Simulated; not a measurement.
# B16Ir12Sc4, r2SCAN: a self-consistent calculation at fixed positions

Program: an electronic-structure code (development build), plane waves with its own PAW datasets. The cell is disordered. It was generated, and needn't be a real material.

## Input

Lengths are in Å, energies in eV and positions fractional. Keys for the starting density, mixing and convergence are left out.

```yaml
crystal:
  lattice:
    - [6.662792, 0.929658, -0.629516]
    - [-0.602669, 6.901295, -0.248593]
    - [-0.879048, 1.14596, 8.073492]
  atoms:
    - { symbol: B, position: [0.179475, 0.473701, 0.858209] }
    - { symbol: B, position: [0.447858, 0.272908, 0.209225] }
    - { symbol: B, position: [0.609486, 0.908199, 0.048032] }
    - { symbol: B, position: [0.551869, 0.018085, 0.805905] }
    - { symbol: B, position: [0.728825, 0.804621, 0.889389] }
    - { symbol: B, position: [0.683243, 0.214946, 0.362784] }
    - { symbol: B, position: [0.385782, 0.643995, 0.545103] }
    - { symbol: B, position: [0.536024, 0.782486, 0.695895] }
    - { symbol: B, position: [0.420728, 0.480374, 0.74229] }
    - { symbol: B, position: [0.871974, 0.157915, 0.556395] }
    - { symbol: B, position: [0.783196, 0.881076, 0.681951] }
    - { symbol: B, position: [0.250274, 0.900856, 0.455188] }
    - { symbol: Ir, position: [0.453028, 0.674852, 0.933477] }
    - { symbol: Ir, position: [0.529333, 0.501585, 0.36686] }
    - { symbol: Ir, position: [0.8898, 0.465828, 0.320602] }
    - { symbol: Ir, position: [0.245281, 0.917286, 0.051439] }
    - { symbol: Ir, position: [0.66262, 0.284399, 0.695966] }
    - { symbol: Ir, position: [0.091278, 0.968485, 0.743224] }
    - { symbol: Ir, position: [0.936895, 0.765213, 0.129512] }
    - { symbol: Ir, position: [0.884329, 0.085945, 0.946247] }
    - { symbol: Ir, position: [0.497647, 0.964911, 0.31081] }
    - { symbol: Ir, position: [0.513007, 0.25017, 0.95976] }
    - { symbol: Ir, position: [0.232062, 0.526242, 0.126232] }
    - { symbol: Ir, position: [0.951542, 0.479688, 0.631623] }
    - { symbol: Sc, position: [0.267208, 0.251943, 0.578643] }
    - { symbol: Sc, position: [0.898887, 0.872526, 0.428235] }
    - { symbol: Sc, position: [0.858915, 0.475966, 0.939561] }
    - { symbol: Sc, position: [0.122309, 0.173257, 0.242746] }
    - { symbol: B, position: [0.162871, 0.70707, 0.633307] }
    - { symbol: B, position: [0.190554, 0.206888, 0.904922] }
    - { symbol: B, position: [0.621228, 0.458433, 0.130003] }
    - { symbol: B, position: [0.677805, 0.675533, 0.552566] }
kpoints:
  mp_grid: { grid: [3, 3, 3], shift: [0.0, 0.0, 0.5] }
magnetization:
  spin_polarized: false
scf:
  occupations: { method: fermi_dirac }
  lower_state_search: "off"
hamiltonian:
  pseudopotentials: { kind: paw }
  xc: r2scan
basis:
  ecutwfc: 500
```

## Result

- Free energy: -154446.9791 eV per cell, -4826.4681 eV per atom (its zero depends on the PAW datasets)
- Energy extrapolated to zero smearing: -154446.7559 eV per cell
- Valence electrons: 296
- k-points at the start of the run: 14
- Spin: not polarised

Electrons near each atom are the smooth valence density's integral over a sphere (radii in Å: B 1.15, Ir 1.40, Sc 1.40). The spheres may overlap, only waves up to 11 Å⁻¹ are summed, and the values aren't ionic charges.

| Atom | Electrons |
|---|---|
| B 1 | 3.01 |
| B 2 | 3.32 |
| B 3 | 2.94 |
| B 4 | 3.07 |
| B 5 | 3.47 |
| B 6 | 2.99 |
| B 7 | 3.18 |
| B 8 | 3.17 |
| B 9 | 3.14 |
| B 10 | 2.97 |
| B 11 | 2.96 |
| B 12 | 2.72 |
| Ir 13 | 16.63 |
| Ir 14 | 16.48 |
| Ir 15 | 16.31 |
| Ir 16 | 16.46 |
| Ir 17 | 16.56 |
| Ir 18 | 16.42 |
| Ir 19 | 16.41 |
| Ir 20 | 16.48 |
| Ir 21 | 16.16 |
| Ir 22 | 16.49 |
| Ir 23 | 16.39 |
| Ir 24 | 16.46 |
| Sc 25 | 9.70 |
| Sc 26 | 10.01 |
| Sc 27 | 9.98 |
| Sc 28 | 9.87 |
| B 29 | 2.94 |
| B 30 | 2.98 |
| B 31 | 3.15 |
| B 32 | 3.06 |

Long-wave Fourier components of the smooth valence density, as its integral over the cell times exp(-iG·r), in electrons:

| h k l | d, Å | Re | Im |
|---|---|---|---|
| 0 0 1 | 8.007 | 29.3 | -4.55 |
| 0 1 0 | 6.867 | -10.1 | -5.57 |
| 1 0 0 | 6.629 | 6.47 | 4.11 |
| 1 0 -1 | 5.648 | 5.58 | -21.2 |
| 0 1 1 | 5.568 | 32.6 | 18.2 |
| 1 1 0 | 4.963 | 18.2 | -4.71 |
| 0 1 -1 | 4.918 | -3.48 | 2.33 |
| 1 0 1 | 4.696 | -13.5 | -10.5 |
| 1 -1 0 | 4.597 | -2.38 | -22.5 |
| 1 -1 -1 | 4.412 | -1.94 | 6.61 |
| 1 1 -1 | 4.314 | 18.6 | -13.8 |
| 1 1 1 | 4.129 | 21.9 | 34.0 |
| 0 0 2 | 4.003 | 3.84 | 1.74 |
| 1 0 -2 | 3.749 | 18.5 | 28.1 |

This state isn't known to be the ground state.
